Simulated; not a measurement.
# Ca2H2I2, PBE: a self-consistent calculation at fixed positions

Program: an electronic-structure code (development build), plane waves with its own PAW datasets. The cell is disordered. It was generated, and needn't be a real material.

## Input

Lengths are in Å, energies in eV and positions fractional. Keys for the starting density, mixing and convergence are left out.

```yaml
crystal:
  lattice:
    - [4.731393, 0.094587, 0.399166]
    - [-0.160016, 5.501332, -0.290775]
    - [0.07297, -0.946483, 5.925015]
  atoms:
    - { symbol: Ca, position: [0.224958, 0.593452, 0.381044] }
    - { symbol: Ca, position: [0.271554, 0.953236, 0.942537] }
    - { symbol: H, position: [0.32216, 0.107338, 0.559322] }
    - { symbol: H, position: [0.352888, 0.47095, 0.943928] }
    - { symbol: I, position: [0.728096, 0.160359, 0.321669] }
    - { symbol: I, position: [0.827004, 0.363081, 0.825599] }
kpoints:
  mp_grid: { grid: [4, 4, 3], shift: [0.0, 0.5, 0.0] }
magnetization:
  spin_polarized: false
scf:
  occupations: { method: methfessel_paxton, width: 0.1835 }
  lower_state_search: "off"
hamiltonian:
  pseudopotentials: { kind: paw }
  xc: pbe
basis:
  ecutwfc: 420
```

## Result

- Free energy: -18691.5966 eV per cell, -3115.2661 eV per atom (its zero depends on the PAW datasets)
- Energy extrapolated to zero smearing: -18691.5966 eV per cell
- Valence electrons: 56
- k-points at the start of the run: 24
- Spin: not polarised

Electrons near each atom are the smooth valence density's integral over a sphere (radii in Å: Ca 1.40, H 0.66, I 1.40). The spheres may overlap, only waves up to 11 Å⁻¹ are summed, and the values aren't ionic charges.

| Atom | Electrons |
|---|---|
| Ca 1 | 8.31 |
| Ca 2 | 8.34 |
| H 3 | 0.57 |
| H 4 | 0.57 |
| I 5 | 15.14 |
| I 6 | 15.11 |

Long-wave Fourier components of the smooth valence density, as its integral over the cell times exp(-iG·r), in electrons:

| h k l | d, Å | Re | Im |
|---|---|---|---|
| 0 0 1 | 5.843 | 2.08 | -2.07 |
| 0 1 0 | 5.388 | -0.87 | -17.0 |
| 1 0 0 | 4.729 | 3.70 | 9.03 |
| 0 1 -1 | 4.453 | 1.08 | 7.18 |
| 1 0 1 | 3.852 | 1.25 | 3.67 |
| 0 1 1 | 3.603 | 2.81 | -6.85 |
| 1 1 0 | 3.565 | 16.3 | -3.55 |
| 1 -1 0 | 3.544 | -27.9 | 0.87 |
| 1 0 -1 | 3.522 | 1.74 | -6.40 |
| 1 -1 1 | 3.352 | 12.0 | -8.60 |
| 1 1 -1 | 3.142 | -22.1 | -10.3 |
| 1 1 1 | 2.953 | 17.7 | -19.9 |
| 0 0 2 | 2.921 | -6.24 | 24.5 |
| 0 1 -2 | 2.829 | -4.34 | 13.3 |

This state isn't known to be the ground state.
